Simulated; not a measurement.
# Ca2C2O6, a composed functional: a self-consistent calculation at fixed positions

Program: an electronic-structure code (development build), plane waves with its own PAW datasets. The cell matches entry 9000967 of the Crystallography Open Database, at 1.023 times its volume per atom.

## Input

Lengths are in Å, energies in eV and positions fractional. Keys for the starting density, mixing and convergence are left out.

```yaml
crystal:
  lattice:
    - [2.50909057, 1.44862193, 5.78534817]
    - [-2.50909057, 1.44862193, 5.78534817]
    - [0.0, -2.89724385, 5.78534817]
  atoms:
    - { symbol: Ca, position: [0.0, 0.0, 0.0] }
    - { symbol: Ca, position: [0.5, 0.5, 0.5] }
    - { symbol: C, position: [0.25, 0.25, 0.25] }
    - { symbol: C, position: [0.75, 0.75, 0.75] }
    - { symbol: O, position: [0.5058, 0.9942, 0.25] }
    - { symbol: O, position: [0.25, 0.5058, 0.9942] }
    - { symbol: O, position: [0.9942, 0.25, 0.5058] }
    - { symbol: O, position: [0.4942, 0.0058, 0.75] }
    - { symbol: O, position: [0.75, 0.4942, 0.0058] }
    - { symbol: O, position: [0.0058, 0.75, 0.4942] }
kpoints:
  mp_grid: { grid: [4, 4, 4], shift: [0.5, 0.5, 0.5] }
magnetization:
  spin_polarized: false
scf:
  occupations: { method: fermi_dirac, width: 0.0264 }
  lower_state_search: "off"
hamiltonian:
  pseudopotentials: { kind: paw }
  xc: { exchange: rpw86, correlation: pbe }
basis:
  ecutwfc: 420
```

## Result

- Free energy: -7627.5255 eV per cell, -762.7526 eV per atom (its zero depends on the PAW datasets)
- Energy extrapolated to zero smearing: -7627.5255 eV per cell
- Valence electrons: 64
- k-points at the start of the run: 10
- Spin: not polarised

Electrons near each atom are the smooth valence density's integral over a sphere (radii in Å: Ca 1.40, C 1.06, O 0.95). The spheres may overlap, only waves up to 11 Å⁻¹ are summed, and the values aren't ionic charges.

| Atom | Electrons |
|---|---|
| Ca 1 | 8.49 |
| Ca 2 | 8.49 |
| C 3 | 5.99 |
| C 4 | 5.99 |
| O 5 | 5.98 |
| O 6 | 5.98 |
| O 7 | 5.98 |
| O 8 | 5.98 |
| O 9 | 5.98 |
| O 10 | 5.98 |

Long-wave Fourier components of the smooth valence density, as its integral over the cell times exp(-iG·r), in electrons:

| h k l | d, Å | Re | Im |
|---|---|---|---|
| 0 1 1 | 3.886 | -0.99 | 0.00 |
| 1 1 0 | 3.886 | -0.99 | 0.00 |
| 1 0 1 | 3.886 | -0.99 | 0.00 |
| 1 2 1 | 3.071 | 24.0 | 0.00 |
| 2 1 1 | 3.071 | 24.0 | 0.00 |
| 1 1 2 | 3.071 | 24.0 | 0.00 |
| 2 2 2 | 2.893 | -19.5 | 0.00 |
| 1 -1 0 | 2.509 | 4.22 | 0.00 |
| 0 1 -1 | 2.509 | 4.22 | 0.00 |
| 1 0 -1 | 2.509 | 4.22 | 0.00 |
| 0 2 1 | 2.302 | 15.0 | 0.00 |
| 1 2 0 | 2.302 | -15.0 | 0.00 |
| 2 0 1 | 2.302 | -15.0 | 0.00 |
| 0 1 2 | 2.302 | -15.0 | 0.00 |

This state isn't known to be the ground state.
